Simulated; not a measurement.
# PCuHf, PBE with spin-orbit coupling: a self-consistent calculation at fixed positions

Program: an electronic-structure code (development build), plane waves with its own PAW datasets. The cell is strained, with displaced atoms. It was generated, and needn't be a real material.

## Input

Lengths are in Å, energies in eV and positions fractional. Keys for the starting density, mixing and convergence are left out.

```yaml
crystal:
  lattice:
    - [1.92574, 3.355222, 0.003547]
    - [-1.927899, 3.356469, -0.001117]
    - [0.007561, 0.002275, 6.265158]
  atoms:
    - { symbol: P, position: [0.400752, 0.372742, 0.222375] }
    - { symbol: Cu, position: [0.340309, 0.271221, 0.635711], spin: 1, spin_axis: [0.00121, 0.00036, 1.0] }
    - { symbol: Hf, position: [0.09425, 0.913082, 0.99889] }
kpoints:
  mp_grid: { grid: [5, 5, 3], shift: [0.0, 0.0, 0.5] }
magnetization:
  noncollinear: true
  spin_orbit: true
scf:
  occupations: { method: methfessel_paxton, width: 0.2367 }
hamiltonian:
  pseudopotentials: { kind: paw_fr }
  xc: pbe
basis:
  ecutwfc: 420
```

## Result

- Free energy: -23120.0563 eV per cell, -7706.6854 eV per atom (its zero depends on the PAW datasets)
- Energy extrapolated to zero smearing: -23120.0577 eV per cell
- Valence electrons: 50
- k-points at the start of the run: 75
- Spin: spinor wavefunctions, with every site's spin moment under 0.01 μB

Electrons near each atom are the smooth valence density's integral over a sphere (radii in Å: P 1.39, Cu 1.40, Hf 1.40). The spheres may overlap, only waves up to 11 Å⁻¹ are summed, and the values aren't ionic charges.

| Atom | Electrons |
|---|---|
| P 1 | 4.64 |
| Cu 2 | 18.05 |
| Hf 3 | 23.83 |

Long-wave Fourier components of the smooth valence density, as its integral over the cell times exp(-iG·r), in electrons:

| h k l | d, Å | Re | Im |
|---|---|---|---|
| 0 0 1 | 6.265 | 12.2 | 9.53 |
| 1 1 0 | 3.356 | 7.18 | 11.2 |
| 0 1 0 | 3.343 | 12.1 | -7.07 |
| 1 0 0 | 3.341 | 5.31 | -24.5 |
| 0 0 2 | 3.133 | 13.8 | -15.2 |
| 1 1 1 | 2.959 | 19.2 | -15.1 |
| 1 1 -1 | 2.957 | 29.8 | 2.01 |
| 0 1 -1 | 2.951 | 5.95 | 18.1 |
| 1 0 1 | 2.951 | 27.2 | -6.26 |
| 0 1 1 | 2.947 | 25.2 | 17.8 |
| 1 0 -1 | 2.945 | 10.7 | 2.58 |
| 1 1 2 | 2.291 | 23.7 | 7.17 |
| 1 1 -2 | 2.289 | 6.92 | -11.9 |
| 1 0 2 | 2.288 | 2.53 | 1.07 |

This state isn't known to be the ground state.
